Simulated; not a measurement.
# SeK2, r2SCAN50: a self-consistent calculation at fixed positions

Program: an electronic-structure code (development build), plane waves with its own PAW datasets. The cell is a known structure type with other elements put in, at an estimated volume. It was generated, and needn't be a real material.

## Input

Lengths are in Å, energies in eV and positions fractional. Keys for the starting density, mixing and convergence are left out.

```yaml
crystal:
  lattice:
    - [0.0, 4.084502, 4.084502]
    - [4.084502, 0.0, 4.084502]
    - [4.084502, 4.084502, 0.0]
  atoms:
    - { symbol: Se, position: [0.0, 0.0, 0.0] }
    - { symbol: K, position: [0.25, 0.25, 0.25] }
    - { symbol: K, position: [0.75, 0.75, 0.75] }
kpoints:
  mp_grid: { grid: [2, 2, 2], shift: [0, 0, 0] }
magnetization:
  spin_polarized: false
scf:
  occupations: { method: fermi_dirac }
hamiltonian:
  pseudopotentials: { kind: paw }
  xc: r2scan50
basis:
  ecutwfc: 500
```

## Result

The hybrid ran on the mesh above. Its free energy and density were then corrected to a 4×4×4 mesh, by adding the change that an r2SCAN run showed between the two meshes.

- Free energy: -8565.2068 eV per cell, -2855.0689 eV per atom (its zero depends on the PAW datasets)
- Valence electrons: 34
- k-points at the start of the run: 3
- Spin: not polarised

Electrons near each atom are the smooth valence density's integral over a sphere (radii in Å: Se 1.40, K 1.40). The spheres may overlap, only waves up to 11 Å⁻¹ are summed, and the values aren't ionic charges.

| Atom | Electrons |
|---|---|
| Se 1 | 14.97 |
| K 2 | 7.80 |
| K 3 | 7.80 |

Long-wave Fourier components of the smooth valence density, as its integral over the cell times exp(-iG·r), in electrons:

| h k l | d, Å | Re | Im |
|---|---|---|---|
| 0 0 1 | 4.716 | 13.9 | 0.00 |
| 0 1 0 | 4.716 | 13.9 | 0.00 |
| 1 0 0 | 4.716 | 13.9 | 0.00 |
| 1 1 1 | 4.716 | 13.9 | 0.00 |
| 0 1 1 | 4.085 | 0.46 | 0.00 |
| 1 0 1 | 4.085 | 0.46 | 0.00 |
| 1 1 0 | 4.085 | 0.46 | 0.00 |
| 1 2 1 | 2.888 | 20.3 | 0.00 |
| 2 1 1 | 2.888 | 20.3 | 0.00 |
| 0 1 -1 | 2.888 | 20.3 | 0.00 |
| 1 0 -1 | 2.888 | 20.3 | 0.00 |
| 1 1 2 | 2.888 | 20.3 | 0.00 |
| 1 -1 0 | 2.888 | 20.3 | 0.00 |
| 0 1 2 | 2.463 | 9.25 | 0.00 |

This state isn't known to be the ground state.
